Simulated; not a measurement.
# I2NC5H3, r2SCAN with spin-orbit coupling: a self-consistent calculation at fixed positions

Program: an electronic-structure code (development build), plane waves with its own PAW datasets. The cell is strained, with displaced atoms. It was generated, and needn't be a real material.

## Input

Lengths are in Å, energies in eV and positions fractional. Keys for the starting density, mixing and convergence are left out.

```yaml
crystal:
  lattice:
    - [-3.513763, 0.03883, 3.115851]
    - [3.4819, 0.00726, 3.080862]
    - [-0.055397, 8.789436, 3.161627]
  atoms:
    - { symbol: I, position: [0.02886, 0.028224, 0.654265] }
    - { symbol: I, position: [0.686943, 0.687964, 0.340316] }
    - { symbol: "N", position: [0.783724, 0.779399, 0.005711] }
    - { symbol: C, position: [0.746763, 0.735409, 0.866277] }
    - { symbol: C, position: [0.61229, 0.611843, 0.131786] }
    - { symbol: C, position: [0.512688, 0.523466, 0.85845] }
    - { symbol: C, position: [0.370036, 0.376928, 0.149096] }
    - { symbol: H, position: [0.487726, 0.493074, 0.749416] }
    - { symbol: H, position: [0.247434, 0.229336, 0.248171] }
    - { symbol: C, position: [0.348077, 0.331525, 0.001028] }
    - { symbol: H, position: [0.170675, 0.167755, 0.999999] }
kpoints:
  mp_grid: { grid: [4, 4, 2], shift: [0.0, 0.0, 0.5] }
magnetization:
  noncollinear: true
  spin_orbit: true
scf:
  occupations: { method: fermi_dirac }
hamiltonian:
  pseudopotentials: { kind: paw_fr }
  xc: r2scan
basis:
  ecutwfc: 500
```

## Result

- Free energy: -16720.7292 eV per cell, -1520.0663 eV per atom (its zero depends on the PAW datasets)
- Energy extrapolated to zero smearing: -16720.7292 eV per cell
- Valence electrons: 62
- k-points at the start of the run: 16
- Spin: spinor wavefunctions, with every site's spin moment under 0.01 μB

Electrons near each atom are the smooth valence density's integral over a sphere (radii in Å: I 1.40, N 1.02, C 1.06, H 0.66). The spheres may overlap, only waves up to 11 Å⁻¹ are summed, and the values aren't ionic charges.

| Atom | Electrons |
|---|---|
| I 1 | 15.09 |
| I 2 | 15.12 |
| N 3 | 5.49 |
| C 4 | 4.37 |
| C 5 | 4.69 |
| C 6 | 4.63 |
| C 7 | 4.57 |
| H 8 | 0.86 |
| H 9 | 0.97 |
| C 10 | 4.54 |
| H 11 | 0.90 |

Long-wave Fourier components of the smooth valence density, as its integral over the cell times exp(-iG·r), in electrons:

| h k l | d, Å | Re | Im |
|---|---|---|---|
| 0 0 1 | 8.765 | 1.56 | -0.58 |
| 1 0 1 | 4.524 | -1.12 | 12.9 |
| 1 0 0 | 4.486 | -1.00 | 12.7 |
| 0 1 1 | 4.469 | -1.29 | 12.6 |
| 0 1 0 | 4.458 | -0.94 | 12.9 |
| 0 0 2 | 4.383 | -5.88 | -0.64 |
| 1 0 2 | 3.675 | -15.3 | -16.0 |
| 0 1 2 | 3.631 | -15.2 | -16.1 |
| 1 0 -1 | 3.614 | -16.4 | -15.2 |
| 0 1 -1 | 3.613 | -16.4 | -15.1 |
| 1 -1 0 | 3.498 | 41.3 | -0.31 |
| 1 -1 1 | 3.259 | 1.32 | -0.75 |
| 1 -1 -1 | 3.239 | 1.17 | 0.09 |
| 1 1 1 | 3.098 | -8.21 | 23.7 |

This state isn't known to be the ground state.
